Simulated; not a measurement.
# Ga8Se8, PBE: a self-consistent calculation at fixed positions

Program: an electronic-structure code (development build), plane waves with its own PAW datasets. The cell is disordered. It was generated, and needn't be a real material.

## Input

Lengths are in Å, energies in eV and positions fractional. Keys for the starting density, mixing and convergence are left out.

```yaml
crystal:
  lattice:
    - [6.936374, -1.955717, -0.667094]
    - [-0.370254, 8.616182, 0.676269]
    - [-0.19654, 0.684439, 6.726046]
  atoms:
    - { symbol: Ga, position: [0.077248, 0.37439, 0.039176] }
    - { symbol: Ga, position: [0.728501, 0.185117, 0.803612] }
    - { symbol: Se, position: [0.70364, 0.51704, 0.825287] }
    - { symbol: Se, position: [0.683913, 0.98202, 0.199457] }
    - { symbol: Ga, position: [0.257692, 0.556527, 0.414227] }
    - { symbol: Ga, position: [0.013049, 0.050419, 0.667138] }
    - { symbol: Ga, position: [0.001232, 0.70183, 0.108355] }
    - { symbol: Ga, position: [0.33359, 0.9389, 0.910676] }
    - { symbol: Ga, position: [0.848178, 0.291401, 0.390427] }
    - { symbol: Ga, position: [0.398447, 0.265356, 0.540346] }
    - { symbol: Se, position: [0.42753, 0.938693, 0.506579] }
    - { symbol: Se, position: [0.098943, 0.021398, 0.255483] }
    - { symbol: Se, position: [0.452006, 0.63733, 0.02134] }
    - { symbol: Se, position: [0.419974, 0.258148, 0.050459] }
    - { symbol: Se, position: [0.065012, 0.707477, 0.647758] }
    - { symbol: Se, position: [0.69799, 0.571177, 0.388947] }
kpoints:
  mp_grid: { grid: [3, 3, 3], shift: [0.5, 0.5, 0.0] }
magnetization:
  spin_polarized: false
scf:
  occupations: { method: fermi_dirac }
  lower_state_search: "off"
hamiltonian:
  pseudopotentials: { kind: paw }
  xc: pbe
basis:
  ecutwfc: 420
```

## Result

- Free energy: -74014.6484 eV per cell, -4625.9155 eV per atom (its zero depends on the PAW datasets)
- Energy extrapolated to zero smearing: -74014.5067 eV per cell
- Valence electrons: 232
- k-points at the start of the run: 14
- Spin: not polarised

Electrons near each atom are the smooth valence density's integral over a sphere (radii in Å: Ga 1.40, Se 1.40). The spheres may overlap, only waves up to 11 Å⁻¹ are summed, and the values aren't ionic charges.

| Atom | Electrons |
|---|---|
| Ga 1 | 11.62 |
| Ga 2 | 11.66 |
| Se 3 | 14.72 |
| Se 4 | 14.70 |
| Ga 5 | 11.63 |
| Ga 6 | 11.59 |
| Ga 7 | 11.63 |
| Ga 8 | 11.68 |
| Ga 9 | 11.61 |
| Ga 10 | 11.63 |
| Se 11 | 14.72 |
| Se 12 | 14.74 |
| Se 13 | 14.72 |
| Se 14 | 14.74 |
| Se 15 | 14.73 |
| Se 16 | 14.70 |

Long-wave Fourier components of the smooth valence density, as its integral over the cell times exp(-iG·r), in electrons:

| h k l | d, Å | Re | Im |
|---|---|---|---|
| 0 1 0 | 8.120 | 0.50 | -2.69 |
| 1 0 0 | 6.832 | -6.15 | -5.25 |
| 0 0 1 | 6.622 | 2.53 | -12.3 |
| 1 -1 0 | 6.224 | -8.70 | -22.6 |
| 0 1 1 | 5.531 | -4.63 | -3.13 |
| 1 -1 -1 | 5.059 | -16.1 | 19.1 |
| 1 0 -1 | 5.002 | -7.16 | 0.67 |
| 0 1 -1 | 4.809 | -7.48 | 1.00 |
| 1 1 0 | 4.595 | 12.1 | -7.09 |
| 1 0 1 | 4.542 | -9.67 | -2.74 |
| 1 -1 1 | 4.147 | 26.2 | -5.21 |
| 1 -2 0 | 4.065 | -20.7 | 14.2 |
| 0 2 0 | 4.060 | 17.3 | -23.7 |
| 1 -2 -1 | 3.820 | 13.1 | 2.87 |

This state isn't known to be the ground state.
